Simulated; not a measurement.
# Nb2Sn2B, LDA: a self-consistent calculation at fixed positions

Program: an electronic-structure code (development build), plane waves with its own PAW datasets. The cell is a known structure type with other elements put in, at an estimated volume. It was generated, and needn't be a real material.

## Input

Lengths are in Å, energies in eV and positions fractional. Keys for the starting density, mixing and convergence are left out.

```yaml
crystal:
  lattice:
    - [3.354628, 0.0, 0.0]
    - [-1.677314, 2.905196, 0.0]
    - [0.0, 0.0, 8.77088]
  atoms:
    - { symbol: Nb, position: [0.3333, 0.6667, 0.141], spin: 1, spin_axis: [0.39623, -0.10436, 0.9122] }
    - { symbol: Nb, position: [0.6667, 0.3333, 0.859], spin: 1, spin_axis: [-0.62633, 0.75569, 0.19144] }
    - { symbol: Sn, position: [0.3333, 0.6667, 0.667] }
    - { symbol: Sn, position: [0.6667, 0.3333, 0.333] }
    - { symbol: B, position: [0.0, 0.0, 0.0] }
kpoints:
  mp_grid: { grid: [6, 6, 2], shift: [0.0, 0.0, 0.5] }
magnetization:
  noncollinear: true
  spin_orbit: false
scf:
  occupations: { method: fermi_dirac }
hamiltonian:
  pseudopotentials: { kind: paw }
  xc: lda
basis:
  ecutwfc: 420
```

## Result

- Free energy: -20792.7434 eV per cell, -4158.5487 eV per atom (its zero depends on the PAW datasets)
- Energy extrapolated to zero smearing: -20792.6711 eV per cell
- Valence electrons: 57
- k-points at the start of the run: 21
- Spin: spinor wavefunctions, with every site's spin moment under 0.01 μB

Electrons near each atom are the smooth valence density's integral over a sphere (radii in Å: Nb 1.40, Sn 1.40, B 1.15). The spheres may overlap, only waves up to 11 Å⁻¹ are summed, and the values aren't ionic charges.

| Atom | Electrons |
|---|---|
| Nb 1 | 11.81 |
| Nb 2 | 11.81 |
| Sn 3 | 12.60 |
| Sn 4 | 12.60 |
| B 5 | 3.08 |

Long-wave Fourier components of the smooth valence density, as its integral over the cell times exp(-iG·r), in electrons:

| h k l | d, Å | Re | Im |
|---|---|---|---|
| 0 0 1 | 8.771 | 4.98 | 0.00 |
| 0 0 2 | 4.385 | -12.3 | 0.00 |
| 0 0 3 | 2.924 | 5.63 | 0.00 |
| 0 1 0 | 2.905 | -13.2 | 0.00 |
| 1 0 0 | 2.905 | -13.2 | 0.00 |
| 1 -1 0 | 2.905 | -13.2 | 0.00 |
| 0 1 1 | 2.758 | -1.94 | 0.00 |
| 0 1 -1 | 2.758 | 4.13 | 0.00 |
| 1 0 1 | 2.758 | 4.13 | 0.00 |
| 1 0 -1 | 2.758 | -1.94 | 0.00 |
| 1 -1 1 | 2.758 | -1.94 | 0.00 |
| 1 -1 -1 | 2.758 | 4.13 | 0.00 |
| 0 1 2 | 2.422 | 23.8 | 0.00 |
| 0 1 -2 | 2.422 | -13.3 | 0.00 |

This state isn't known to be the ground state.
